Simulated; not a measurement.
# TbIrO6Ba2, PBE: a self-consistent calculation at fixed positions

Program: an electronic-structure code (development build), plane waves with its own PAW datasets. The cell is strained, with displaced atoms. It was generated, and needn't be a real material.

## Input

Lengths are in Å, energies in eV and positions fractional. Keys for the starting density, mixing and convergence are left out.

```yaml
crystal:
  lattice:
    - [0.10952, 4.298709, 4.189851]
    - [4.40843, -0.008498, 4.307869]
    - [4.34723, 4.355527, 0.052701]
  atoms:
    - { symbol: Tb, position: [0.502219, 0.497962, 0.498476] }
    - { symbol: Ir, position: [0.992473, 0.001256, 0.006212] }
    - { symbol: O, position: [0.771428, 0.230414, 0.229347] }
    - { symbol: O, position: [0.227014, 0.775284, 0.23312] }
    - { symbol: O, position: [0.22422, 0.763982, 0.76937] }
    - { symbol: O, position: [0.760741, 0.239013, 0.76099] }
    - { symbol: O, position: [0.233091, 0.234329, 0.76561] }
    - { symbol: O, position: [0.768671, 0.763501, 0.232873] }
    - { symbol: Ba, position: [0.246893, 0.242981, 0.255902] }
    - { symbol: Ba, position: [0.749647, 0.752097, 0.749184] }
kpoints:
  mp_grid: { grid: [4, 4, 4], shift: [0.0, 0.5, 0.5] }
magnetization:
  spin_polarized: false
scf:
  occupations: { method: fermi_dirac }
  lower_state_search: "off"
hamiltonian:
  pseudopotentials: { kind: paw }
  xc: pbe
basis:
  ecutwfc: 420
```

## Result

- Free energy: -37185.6588 eV per cell, -3718.5659 eV per atom (its zero depends on the PAW datasets)
- Energy extrapolated to zero smearing: -37185.2239 eV per cell
- Valence electrons: 92
- k-points at the start of the run: 32
- Spin: not polarised

Electrons near each atom are the smooth valence density's integral over a sphere (radii in Å: Tb 1.40, Ir 1.40, O 0.95, Ba 1.40). The spheres may overlap, only waves up to 11 Å⁻¹ are summed, and the values aren't ionic charges.

| Atom | Electrons |
|---|---|
| Tb 1 | 17.00 |
| Ir 2 | 16.39 |
| O 3 | 5.65 |
| O 4 | 5.63 |
| O 5 | 5.61 |
| O 6 | 5.62 |
| O 7 | 5.64 |
| O 8 | 5.66 |
| Ba 9 | 7.33 |
| Ba 10 | 7.33 |

Long-wave Fourier components of the smooth valence density, as the integral over the cell of the density times exp(-iG·r), in electrons:

| h k l | d, Å | Re | Im |
|---|---|---|---|
| 0 1 0 | 5.028 | 1.97 | -0.33 |
| 1 1 1 | 5.014 | 0.85 | -0.06 |
| 0 0 1 | 4.931 | 1.35 | -0.59 |
| 1 0 0 | 4.845 | 2.25 | 0.87 |
| 1 0 1 | 4.331 | 26.6 | -0.32 |
| 0 1 1 | 4.320 | 26.6 | -0.64 |
| 1 1 0 | 4.220 | 26.5 | 0.43 |
| 1 2 1 | 3.081 | 20.1 | -0.53 |
| 1 1 2 | 3.076 | 20.0 | -0.74 |
| 0 1 -1 | 3.046 | 19.8 | 1.24 |
| 1 -1 0 | 3.041 | 19.9 | -0.63 |
| 2 1 1 | 2.999 | 19.4 | 0.53 |
| 1 0 -1 | 2.960 | 19.3 | 0.92 |
| 1 2 2 | 2.634 | -3.17 | -0.86 |

This state isn't known to be the ground state. Spin polarisation was switched off, and a magnetic state may lie much lower.
